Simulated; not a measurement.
# Bi2Zn2Br2S4, a composed functional: a self-consistent calculation at fixed positions

Program: an electronic-structure code (development build), plane waves with its own PAW datasets. The cell is a known structure type with other elements put in, then strained and with its atoms displaced. It was generated, and needn't be a real material.

## Input

Lengths are in Å, energies in eV and positions fractional. Keys for the starting density, mixing and convergence are left out.

```yaml
crystal:
  lattice:
    - [-0.006162, 3.935073, 0.011707]
    - [6.426231, -1.977502, -0.013131]
    - [0.187915, -0.028236, -9.434791]
  atoms:
    - { symbol: Bi, position: [0.259347, 0.562192, 0.29095] }
    - { symbol: Bi, position: [0.722965, 0.460645, 0.707485] }
    - { symbol: Zn, position: [0.044041, 0.017028, 0.505918] }
    - { symbol: Zn, position: [0.037676, 0.99486, 0.996631] }
    - { symbol: Br, position: [0.657542, 0.275536, 0.055551] }
    - { symbol: Br, position: [0.351504, 0.704649, 0.922394] }
    - { symbol: S, position: [0.920281, 0.833831, 0.253723] }
    - { symbol: S, position: [0.128278, 0.159367, 0.741082] }
    - { symbol: S, position: [0.334842, 0.715378, 0.559172] }
    - { symbol: S, position: [0.625193, 0.292829, 0.43806] }
kpoints:
  mp_grid: { grid: [5, 3, 2], shift: [0.0, 0.5, 0.0] }
magnetization:
  spin_polarized: false
scf:
  occupations: { method: gaussian, width: 0.2546 }
  lower_state_search: "off"
hamiltonian:
  pseudopotentials: { kind: paw }
  xc:
    exchange: { pbe: { weight: 1.0, kappa: 1.231, mu: 0.1996 } }
    correlation: lyp
basis:
  ecutwfc: 420
```

## Result

- Free energy: -40500.0263 eV per cell, -4050.0026 eV per atom (its zero depends on the PAW datasets)
- Energy extrapolated to zero smearing: -40500.0263 eV per cell
- Valence electrons: 92
- k-points at the start of the run: 16
- Spin: not polarised

Electrons near each atom are the smooth valence density's integral over a sphere (radii in Å: Bi 1.40, Zn 1.40, Br 1.40, S 1.32). The spheres may overlap, only waves up to 11 Å⁻¹ are summed, and the values aren't ionic charges.

| Atom | Electrons |
|---|---|
| Bi 1 | 12.67 |
| Bi 2 | 12.62 |
| Zn 3 | 10.97 |
| Zn 4 | 10.88 |
| Br 5 | 6.07 |
| Br 6 | 6.09 |
| S 7 | 5.32 |
| S 8 | 5.32 |
| S 9 | 5.28 |
| S 10 | 5.28 |

Long-wave Fourier components of the smooth valence density, as its integral over the cell times exp(-iG·r), in electrons:

| h k l | d, Å | Re | Im |
|---|---|---|---|
| 0 0 1 | 9.434 | -6.21 | 1.35 |
| 0 1 0 | 6.422 | -1.95 | 0.87 |
| 0 1 1 | 5.361 | 13.1 | 0.70 |
| 0 1 -1 | 5.258 | -1.93 | 0.68 |
| 0 0 2 | 4.717 | 5.16 | 0.23 |
| 0 1 2 | 3.841 | 23.7 | -3.49 |
| 1 -1 0 | 3.765 | 11.0 | -5.90 |
| 0 1 -2 | 3.764 | 32.5 | -1.96 |
| 1 0 0 | 3.759 | 12.4 | -6.14 |
| 1 -1 -1 | 3.512 | -10.8 | -2.54 |
| 1 0 1 | 3.493 | -8.48 | 0.06 |
| 1 0 -1 | 3.492 | 9.15 | 2.28 |
| 1 -1 1 | 3.483 | 10.3 | 2.84 |
| 0 2 0 | 3.211 | 16.7 | -3.83 |

This state isn't known to be the ground state.
